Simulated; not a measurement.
# Cu2La2Se2O2, PBE: a self-consistent calculation at fixed positions

Program: an electronic-structure code (development build), plane waves with its own PAW datasets. The cell is strained, with displaced atoms. It was generated, and needn't be a real material.

## Input

Lengths are in Å, energies in eV and positions fractional. Keys for the starting density, mixing and convergence are left out.

```yaml
crystal:
  lattice:
    - [4.104741, -0.12797, -0.092513]
    - [-0.12797, 4.07327, -0.093283]
    - [-0.200112, -0.201779, 8.456676]
  atoms:
    - { symbol: Cu, position: [0.255643, 0.747089, 0.497627] }
    - { symbol: Cu, position: [0.754847, 0.27093, 0.491675] }
    - { symbol: La, position: [0.262331, 0.225317, 0.138579] }
    - { symbol: La, position: [0.752138, 0.763547, 0.864064] }
    - { symbol: Se, position: [0.247351, 0.256192, 0.674802] }
    - { symbol: Se, position: [0.763147, 0.740402, 0.322377] }
    - { symbol: O, position: [0.242771, 0.761037, 0.990397] }
    - { symbol: O, position: [0.735286, 0.251071, 0.996438] }
kpoints:
  mp_grid: { grid: [5, 5, 2], shift: [0.0, 0.0, 0.0] }
magnetization:
  spin_polarized: false
scf:
  occupations: { method: fermi_dirac }
  lower_state_search: "off"
hamiltonian:
  pseudopotentials: { kind: paw }
  xc: pbe
basis:
  ecutwfc: 420
```

## Result

- Free energy: -37834.1008 eV per cell, -4729.2626 eV per atom (its zero depends on the PAW datasets)
- Energy extrapolated to zero smearing: -37834.1008 eV per cell
- Valence electrons: 104
- k-points at the start of the run: 26
- Spin: not polarised

Electrons near each atom are the smooth valence density's integral over a sphere (radii in Å: Cu 1.40, La 1.40, Se 1.40, O 0.95). The spheres may overlap, only waves up to 11 Å⁻¹ are summed, and the values aren't ionic charges.

| Atom | Electrons |
|---|---|
| Cu 1 | 18.52 |
| Cu 2 | 18.52 |
| La 3 | 8.34 |
| La 4 | 8.39 |
| Se 5 | 15.17 |
| Se 6 | 15.20 |
| O 7 | 5.75 |
| O 8 | 5.73 |

Long-wave Fourier components of the smooth valence density, as its integral over the cell times exp(-iG·r), in electrons:

| h k l | d, Å | Re | Im |
|---|---|---|---|
| 0 0 1 | 8.443 | -26.1 | -0.94 |
| 0 0 2 | 4.221 | 25.8 | 2.85 |
| 1 0 0 | 4.095 | 0.54 | -0.03 |
| 0 1 0 | 4.064 | -1.93 | 0.16 |
| 1 0 -1 | 3.757 | -15.4 | 0.69 |
| 0 1 -1 | 3.734 | -8.85 | 0.06 |
| 1 0 1 | 3.616 | 13.5 | -0.05 |
| 0 1 1 | 3.594 | 16.9 | 0.22 |
| 1 0 -2 | 3.013 | 25.4 | -1.18 |
| 0 1 -2 | 3.002 | 23.3 | 0.59 |
| 1 -1 0 | 2.982 | -8.52 | -3.25 |
| 1 0 2 | 2.871 | -25.9 | 0.69 |
| 0 1 2 | 2.858 | -24.7 | -0.61 |
| 0 0 3 | 2.814 | -5.13 | -1.07 |

This state isn't known to be the ground state.
